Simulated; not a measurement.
# Sr3BPr, PBE: a self-consistent calculation at fixed positions

Program: an electronic-structure code (development build), plane waves with its own PAW datasets. The cell is a known structure type with other elements put in, then strained and with its atoms displaced. It was generated, and needn't be a real material.

## Input

Lengths are in Å, energies in eV and positions fractional. Keys for the starting density, mixing and convergence are left out.

```yaml
crystal:
  lattice:
    - [4.902731, -0.016168, 0.004622]
    - [-0.016168, 4.953003, 0.00193]
    - [0.004622, 0.00193, 4.935107]
  atoms:
    - { symbol: Sr, position: [0.997802, 0.511337, 0.51125] }
    - { symbol: Sr, position: [0.500637, 0.988514, 0.49107] }
    - { symbol: Sr, position: [0.512905, 0.492195, 0.005727] }
    - { symbol: B, position: [0.495822, 0.50137, 0.497272] }
    - { symbol: Pr, position: [0.018349, 0.99575, 0.003042] }
kpoints:
  mp_grid: { grid: [4, 4, 4], shift: [0.5, 0.5, 0.5] }
magnetization:
  spin_polarized: false
scf:
  occupations: { method: fermi_dirac }
  lower_state_search: "off"
hamiltonian:
  pseudopotentials: { kind: paw }
  xc: pbe
basis:
  ecutwfc: 420
```

## Result

- Free energy: -17716.1981 eV per cell, -3543.2396 eV per atom (its zero depends on the PAW datasets)
- Energy extrapolated to zero smearing: -17715.9158 eV per cell
- Valence electrons: 46
- k-points at the start of the run: 32
- Spin: not polarised

Electrons near each atom are the smooth valence density's integral over a sphere (radii in Å: Sr 1.40, B 1.15, Pr 1.40). The spheres may overlap, only waves up to 11 Å⁻¹ are summed, and the values aren't ionic charges.

| Atom | Electrons |
|---|---|
| Sr 1 | 8.39 |
| Sr 2 | 8.39 |
| Sr 3 | 8.39 |
| B 4 | 2.78 |
| Pr 5 | 10.56 |

Long-wave Fourier components of the smooth valence density, as its integral over the cell times exp(-iG·r), in electrons:

| h k l | d, Å | Re | Im |
|---|---|---|---|
| 0 1 0 | 4.953 | -0.45 | 0.95 |
| 0 0 1 | 4.935 | -0.43 | -0.38 |
| 1 0 0 | 4.903 | -0.50 | -0.42 |
| 0 1 1 | 3.497 | 3.10 | -1.46 |
| 1 -1 0 | 3.496 | 3.03 | -1.63 |
| 0 1 -1 | 3.494 | 3.12 | -0.29 |
| 1 0 1 | 3.481 | 3.06 | 0.40 |
| 1 0 -1 | 3.475 | 3.07 | -1.16 |
| 1 1 0 | 3.473 | 3.07 | -0.79 |
| 1 -1 1 | 2.854 | 16.7 | -1.64 |
| 1 -1 -1 | 2.852 | 16.7 | -0.96 |
| 1 1 1 | 2.843 | 16.6 | -0.90 |
| 1 1 -1 | 2.838 | 16.7 | -0.22 |
| 0 2 0 | 2.477 | 15.7 | 0.53 |

This state isn't known to be the ground state.
